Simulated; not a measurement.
# ZrGa, PBE: a self-consistent calculation at fixed positions

Program: an electronic-structure code (development build), plane waves with its own PAW datasets. The cell is a known structure type with other elements put in, at an estimated volume. It was generated, and needn't be a real material.

## Input

Lengths are in Å, energies in eV and positions fractional. Keys for the starting density, mixing and convergence are left out.

```yaml
crystal:
  lattice:
    - [0.0, 2.68332, 2.68332]
    - [2.68332, 0.0, 2.68332]
    - [2.68332, 2.68332, 0.0]
  atoms:
    - { symbol: Zr, position: [0.0, 0.0, 0.0] }
    - { symbol: Ga, position: [0.5, 0.5, 0.5] }
kpoints:
  mp_grid: { grid: [6, 6, 6], shift: [0.0, 0.0, 0.0] }
magnetization:
  spin_polarized: false
scf:
  occupations: { method: gaussian, width: 0.0558 }
  lower_state_search: "off"
hamiltonian:
  pseudopotentials: { kind: paw }
  xc: pbe
basis:
  ecutwfc: 420
```

## Result

- Free energy: -7967.4021 eV per cell, -3983.7010 eV per atom (its zero depends on the PAW datasets)
- Energy extrapolated to zero smearing: -7967.3999 eV per cell
- Valence electrons: 25
- k-points at the start of the run: 16
- Spin: not polarised

Electrons near each atom are the smooth valence density's integral over a sphere (radii in Å: Zr 1.40, Ga 1.40). The spheres may overlap, only waves up to 11 Å⁻¹ are summed, and the values aren't ionic charges.

| Atom | Electrons |
|---|---|
| Zr 1 | 10.17 |
| Ga 2 | 12.49 |

Long-wave Fourier components of the smooth valence density, as its integral over the cell times exp(-iG·r), in electrons:

| h k l | d, Å | Re | Im |
|---|---|---|---|
| 0 0 1 | 3.098 | -3.16 | 0.00 |
| 0 1 0 | 3.098 | -3.16 | 0.00 |
| 1 0 0 | 3.098 | -3.16 | 0.00 |
| 1 1 1 | 3.098 | -3.16 | 0.00 |
| 0 1 1 | 2.683 | 13.6 | 0.00 |
| 1 0 1 | 2.683 | 13.6 | 0.00 |
| 1 1 0 | 2.683 | 13.6 | 0.00 |
| 0 1 -1 | 1.897 | 9.46 | 0.00 |
| 1 0 -1 | 1.897 | 9.46 | 0.00 |
| 1 1 2 | 1.897 | 9.46 | 0.00 |
| 1 2 1 | 1.897 | 9.46 | 0.00 |
| 1 -1 0 | 1.897 | 9.46 | 0.00 |
| 2 1 1 | 1.897 | 9.46 | 0.00 |
| 0 1 2 | 1.618 | -3.83 | 0.00 |

This state isn't known to be the ground state.
